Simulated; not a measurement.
# Se4Lu4, r2SCAN: a self-consistent calculation at fixed positions

Program: an electronic-structure code (development build), plane waves with its own PAW datasets. The cell is a known structure type with other elements put in, at an estimated volume, with no exact symmetry. It was generated, and needn't be a real material.

## Input

Lengths are in Å, energies in eV and positions fractional. Keys for the starting density, mixing and convergence are left out.

```yaml
crystal:
  lattice:
    - [-2.85834505, -0.00240282, 2.8285798]
    - [2.85814684, -5.7331559, 2.83318723]
    - [2.94519551, 5.81540095, 2.91062664]
  atoms:
    - { symbol: Se, position: [0.011975, 0.244938, 0.75935] }
    - { symbol: Se, position: [0.993055, 0.751684, 0.273095] }
    - { symbol: Se, position: [0.501568, 0.252205, 0.23931] }
    - { symbol: Se, position: [0.494921, 0.762186, 0.772436] }
    - { symbol: Lu, position: [0.981663, 0.998392, 0.002202] }
    - { symbol: Lu, position: [0.996728, 0.501359, 0.511487] }
    - { symbol: Lu, position: [0.497165, 0.994436, 0.492052] }
    - { symbol: Lu, position: [0.517862, 0.513165, 0.002573] }
kpoints:
  mp_grid: { grid: [5, 3, 3], shift: [0.5, 0.0, 0.5] }
magnetization:
  spin_polarized: false
scf:
  occupations: { method: fermi_dirac }
  lower_state_search: "off"
hamiltonian:
  pseudopotentials: { kind: paw }
  xc: r2scan
basis:
  ecutwfc: 500
```

## Result

- Free energy: -80901.0252 eV per cell, -10112.6282 eV per atom (its zero depends on the PAW datasets)
- Energy extrapolated to zero smearing: -80900.9590 eV per cell
- Valence electrons: 164
- k-points at the start of the run: 23
- Spin: not polarised

Electrons near each atom are the smooth valence density's integral over a sphere (radii in Å: Se 1.40, Lu 1.40). The spheres may overlap, only waves up to 11 Å⁻¹ are summed, and the values aren't ionic charges.

| Atom | Electrons |
|---|---|
| Se 1 | 15.20 |
| Se 2 | 15.26 |
| Se 3 | 15.21 |
| Se 4 | 15.25 |
| Lu 5 | 22.85 |
| Lu 6 | 22.77 |
| Lu 7 | 22.82 |
| Lu 8 | 22.82 |

Long-wave Fourier components of the smooth valence density, as its integral over the cell times exp(-iG·r), in electrons:

| h k l | d, Å | Re | Im |
|---|---|---|---|
| 0 0 1 | 6.730 | 1.88 | -0.16 |
| 0 1 0 | 6.604 | 1.61 | 3.07 |
| 0 1 -1 | 5.773 | 0.11 | 0.30 |
| 0 1 1 | 4.082 | 0.27 | -1.66 |
| 1 0 0 | 4.021 | -0.06 | 3.88 |
| 0 1 -2 | 3.509 | 5.92 | -1.62 |
| 1 0 -1 | 3.466 | -5.39 | 1.48 |
| 0 2 -1 | 3.455 | -1.14 | -3.48 |
| 1 -1 0 | 3.446 | 0.60 | 1.06 |
| 1 0 1 | 3.438 | -1.53 | 6.51 |
| 1 1 0 | 3.423 | -1.61 | -2.46 |
| 0 0 2 | 3.365 | 27.0 | 4.57 |
| 0 2 0 | 3.302 | 25.8 | -0.06 |
| 1 1 -1 | 3.301 | 25.7 | -1.44 |

This state isn't known to be the ground state.
